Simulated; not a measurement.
# Lu2P2O8, PBE: a self-consistent calculation at fixed positions

Program: an electronic-structure code (development build), plane waves with its own PAW datasets. The cell is strained, with displaced atoms. It was generated, and needn't be a real material.

## Input

Lengths are in Å, energies in eV and positions fractional. Keys for the starting density, mixing and convergence are left out.

```yaml
crystal:
  lattice:
    - [-3.508535, 3.505053, 3.09832]
    - [3.525122, -3.511046, 3.12403]
    - [3.549377, 3.551889, -3.105144]
  atoms:
    - { symbol: Lu, position: [0.863568, 0.138586, 0.750322] }
    - { symbol: Lu, position: [0.09043, 0.856615, 0.220777] }
    - { symbol: P, position: [0.607733, 0.364512, 0.264839] }
    - { symbol: P, position: [0.383639, 0.62331, 0.727331] }
    - { symbol: O, position: [0.645439, 0.21369, 0.415297] }
    - { symbol: O, position: [0.243389, 0.316059, 0.582954] }
    - { symbol: O, position: [0.278861, 0.194629, 0.052918] }
    - { symbol: O, position: [0.217583, 0.631913, 0.946521] }
    - { symbol: O, position: [0.358172, 0.79644, 0.59793] }
    - { symbol: O, position: [0.789444, 0.370033, 0.08657] }
    - { symbol: O, position: [0.714088, 0.804722, 0.924777] }
    - { symbol: O, position: [0.751465, 0.684467, 0.432873] }
kpoints:
  mp_grid: { grid: [4, 4, 4], shift: [0.0, 0.0, 0.0] }
magnetization:
  spin_polarized: false
scf:
  occupations: { method: gaussian, width: 0.0736 }
  lower_state_search: "off"
hamiltonian:
  pseudopotentials: { kind: paw }
  xc: pbe
basis:
  ecutwfc: 420
```

## Result

- Free energy: -35529.1905 eV per cell, -2960.7659 eV per atom (its zero depends on the PAW datasets)
- Energy extrapolated to zero smearing: -35529.1905 eV per cell
- Valence electrons: 108
- k-points at the start of the run: 36
- Spin: not polarised

Electrons near each atom are the smooth valence density's integral over a sphere (radii in Å: Lu 1.40, P 1.39, O 0.95). The spheres may overlap, only waves up to 11 Å⁻¹ are summed, and the values aren't ionic charges.

| Atom | Electrons |
|---|---|
| Lu 1 | 22.73 |
| Lu 2 | 22.74 |
| P 3 | 9.35 |
| P 4 | 9.43 |
| O 5 | 5.99 |
| O 6 | 5.97 |
| O 7 | 5.83 |
| O 8 | 5.70 |
| O 9 | 5.97 |
| O 10 | 5.79 |
| O 11 | 5.89 |
| O 12 | 5.89 |

Long-wave Fourier components of the smooth valence density, as its integral over the cell times exp(-iG·r), in electrons:

| h k l | d, Å | Re | Im |
|---|---|---|---|
| 0 0 1 | 5.025 | 4.31 | 0.88 |
| 1 -1 0 | 4.967 | -1.19 | 0.16 |
| 0 1 0 | 4.684 | 16.8 | 0.27 |
| 0 1 -1 | 4.672 | -17.8 | 1.42 |
| 1 0 0 | 4.662 | 20.3 | 4.33 |
| 1 0 -1 | 4.660 | 22.2 | 0.92 |
| 1 -1 -1 | 3.537 | 48.7 | 0.51 |
| 1 -1 1 | 3.528 | -48.7 | -6.29 |
| 1 1 -1 | 3.111 | -2.90 | 1.36 |
| 0 1 1 | 2.834 | 17.6 | 3.80 |
| 1 0 1 | 2.827 | -4.47 | -6.10 |
| 0 1 -2 | 2.825 | -17.2 | 3.39 |
| 1 0 -2 | 2.825 | -7.49 | 0.29 |
| 1 -2 0 | 2.815 | -14.5 | -3.13 |

This state isn't known to be the ground state.
